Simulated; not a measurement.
# Ag2P4Cs2Sb4Se4I4, r2SCAN: a self-consistent calculation at fixed positions

Program: an electronic-structure code (development build), plane waves with its own PAW datasets. The cell is a stack of two films. It was generated, and needn't be a real material.

## Input

Lengths are in Å, energies in eV and positions fractional. Keys for the starting density, mixing and convergence are left out.

```yaml
crystal:
  lattice:
    - [9.561798, 0.296157, -0.042574]
    - [0.126201, 4.176034, -0.104677]
    - [-0.064014, -0.369349, 14.731863]
  atoms:
    - { symbol: Ag, position: [0.980419, 0.61634, 0.237058] }
    - { symbol: Ag, position: [0.986665, 0.058192, 0.07704] }
    - { symbol: P, position: [0.173322, 0.078444, 0.236437] }
    - { symbol: P, position: [0.804899, 0.544797, 0.079138] }
    - { symbol: Cs, position: [0.724848, 0.057587, 0.235938] }
    - { symbol: Cs, position: [0.239048, 0.555194, 0.072651] }
    - { symbol: P, position: [0.495185, 0.551841, 0.23423] }
    - { symbol: P, position: [0.484579, 0.047228, 0.079258] }
    - { symbol: Sb, position: [0.926871, 0.269598, 0.568201] }
    - { symbol: Sb, position: [0.198071, 0.787345, 0.886835] }
    - { symbol: Sb, position: [0.439405, 0.259203, 0.734193] }
    - { symbol: Sb, position: [0.683549, 0.824803, 0.422588] }
    - { symbol: Se, position: [0.656699, 0.281678, 0.524329] }
    - { symbol: Se, position: [0.495213, 0.790336, 0.84811] }
    - { symbol: Se, position: [0.134993, 0.280516, 0.771168] }
    - { symbol: Se, position: [0.972976, 0.827627, 0.45904] }
    - { symbol: I, position: [0.35211, 0.312957, 0.379181] }
    - { symbol: I, position: [0.797534, 0.784681, 0.690274] }
    - { symbol: I, position: [0.843226, 0.324699, 0.918591] }
    - { symbol: I, position: [0.285825, 0.815925, 0.588038] }
kpoints:
  mp_grid: { grid: [2, 4, 2], shift: [0.0, 0.0, 0.5] }
magnetization:
  spin_polarized: false
scf:
  occupations: { method: fermi_dirac, width: 0.0481 }
  lower_state_search: "off"
hamiltonian:
  pseudopotentials: { kind: paw }
  xc: r2scan
basis:
  ecutwfc: 500
```

## Result

- Free energy: -107629.0296 eV per cell, -5381.4515 eV per atom (its zero depends on the PAW datasets)
- Energy extrapolated to zero smearing: -107628.9753 eV per cell
- Valence electrons: 268
- k-points at the start of the run: 8
- Spin: not polarised

Electrons near each atom are the smooth valence density's integral over a sphere (radii in Å: Ag 1.40, P 1.39, Cs 1.40, Sb 1.40, Se 1.40, I 1.40). The spheres may overlap, only waves up to 11 Å⁻¹ are summed, and the values aren't ionic charges.

| Atom | Electrons |
|---|---|
| Ag 1 | 17.96 |
| Ag 2 | 18.02 |
| P 3 | 4.09 |
| P 4 | 4.27 |
| Cs 5 | 6.82 |
| Cs 6 | 6.80 |
| P 7 | 4.04 |
| P 8 | 3.94 |
| Sb 9 | 13.06 |
| Sb 10 | 12.96 |
| Sb 11 | 12.84 |
| Sb 12 | 13.13 |
| Se 13 | 15.16 |
| Se 14 | 14.90 |
| Se 15 | 14.85 |
| Se 16 | 15.08 |
| I 17 | 14.97 |
| I 18 | 15.11 |
| I 19 | 15.06 |
| I 20 | 15.06 |

Long-wave Fourier components of the smooth valence density, as its integral over the cell times exp(-iG·r), in electrons:

| h k l | d, Å | Re | Im |
|---|---|---|---|
| 0 0 1 | 14.718 | -18.1 | 17.2 |
| 1 0 0 | 9.548 | 30.1 | 7.42 |
| 1 0 -1 | 8.034 | 4.31 | 1.62 |
| 1 0 1 | 7.987 | 26.0 | -33.7 |
| 0 0 2 | 7.359 | 3.64 | 3.30 |
| 1 0 -2 | 5.847 | 2.10 | 43.8 |
| 1 0 2 | 5.810 | 19.7 | -4.31 |
| 0 0 3 | 4.906 | -28.5 | -3.63 |
| 2 0 0 | 4.774 | 7.62 | 24.2 |
| 2 0 -1 | 4.550 | 17.2 | 16.6 |
| 2 0 1 | 4.533 | 15.0 | -21.7 |
| 1 0 -3 | 4.375 | 3.90 | -14.1 |
| 1 0 3 | 4.352 | -11.2 | 7.62 |
| 0 1 0 | 4.166 | 9.91 | 2.74 |

This state isn't known to be the ground state.
